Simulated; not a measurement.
# Sr2Sb4P4, r2SCAN: a self-consistent calculation at fixed positions

Program: an electronic-structure code (development build), plane waves with its own PAW datasets. The cell is a known structure type with other elements put in, then strained and with its atoms displaced. It was generated, and needn't be a real material.

## Input

Lengths are in Å, energies in eV and positions fractional. Keys for the starting density, mixing and convergence are left out.

```yaml
crystal:
  lattice:
    - [2.195289, 3.705842, 0.049666]
    - [-2.002727, 3.594666, -0.072093]
    - [0.529679, -0.056329, 18.275337]
  atoms:
    - { symbol: Sr, position: [0.988156, 0.06569, 0.530048] }
    - { symbol: Sr, position: [0.936766, 0.042, 0.002256] }
    - { symbol: Sb, position: [0.696297, 0.598287, 0.341684] }
    - { symbol: Sb, position: [0.330374, 0.267364, 0.822591] }
    - { symbol: Sb, position: [0.660623, 0.67205, 0.172625] }
    - { symbol: Sb, position: [0.360603, 0.295354, 0.686424] }
    - { symbol: P, position: [0.292027, 0.290036, 0.397237] }
    - { symbol: P, position: [0.721299, 0.660281, 0.88679] }
    - { symbol: P, position: [0.329145, 0.376485, 0.099911] }
    - { symbol: P, position: [0.638602, 0.756613, 0.59337] }
kpoints:
  mp_grid: { grid: [5, 5, 1], shift: [0.5, 0.0, 0.0] }
magnetization:
  spin_polarized: false
scf:
  occupations: { method: methfessel_paxton, width: 0.0289 }
  lower_state_search: "off"
hamiltonian:
  pseudopotentials: { kind: paw }
  xc: r2scan
total_charge: 2
basis:
  ecutwfc: 500
```

## Result

- Free energy: -36159.2398 eV per cell, -3615.9240 eV per atom (its zero depends on the PAW datasets)
- Energy extrapolated to zero smearing: -36159.2397 eV per cell
- Valence electrons: 98
- k-points at the start of the run: 13
- Spin: not polarised

Electrons near each atom are the smooth valence density's integral over a sphere (radii in Å: Sr 1.40, Sb 1.40, P 1.39). The spheres may overlap, only waves up to 11 Å⁻¹ are summed, and the values aren't ionic charges.

| Atom | Electrons |
|---|---|
| Sr 1 | 8.15 |
| Sr 2 | 8.01 |
| Sb 3 | 12.96 |
| Sb 4 | 13.12 |
| Sb 5 | 12.84 |
| Sb 6 | 13.06 |
| P 7 | 4.36 |
| P 8 | 4.40 |
| P 9 | 4.35 |
| P 10 | 4.52 |

Long-wave Fourier components of the smooth valence density, as its integral over the cell times exp(-iG·r), in electrons:

| h k l | d, Å | Re | Im |
|---|---|---|---|
| 0 0 1 | 18.252 | -0.55 | 3.22 |
| 0 0 2 | 9.126 | -9.50 | -1.01 |
| 0 0 3 | 6.084 | -0.63 | -4.02 |
| 0 0 4 | 4.563 | -14.2 | -4.19 |
| 1 0 0 | 3.718 | -13.5 | 3.91 |
| 1 0 1 | 3.678 | 25.3 | -1.68 |
| 0 0 5 | 3.650 | 4.82 | 10.6 |
| 1 1 0 | 3.646 | -17.7 | -4.97 |
| 1 0 -1 | 3.610 | -25.3 | 2.03 |
| 1 1 -1 | 3.582 | 23.8 | 9.49 |
| 1 1 1 | 3.570 | -24.7 | -1.31 |
| 0 1 0 | 3.551 | -10.0 | -8.18 |
| 0 1 -1 | 3.522 | -24.3 | -7.70 |
| 1 0 2 | 3.502 | 20.1 | 5.81 |

This state isn't known to be the ground state.
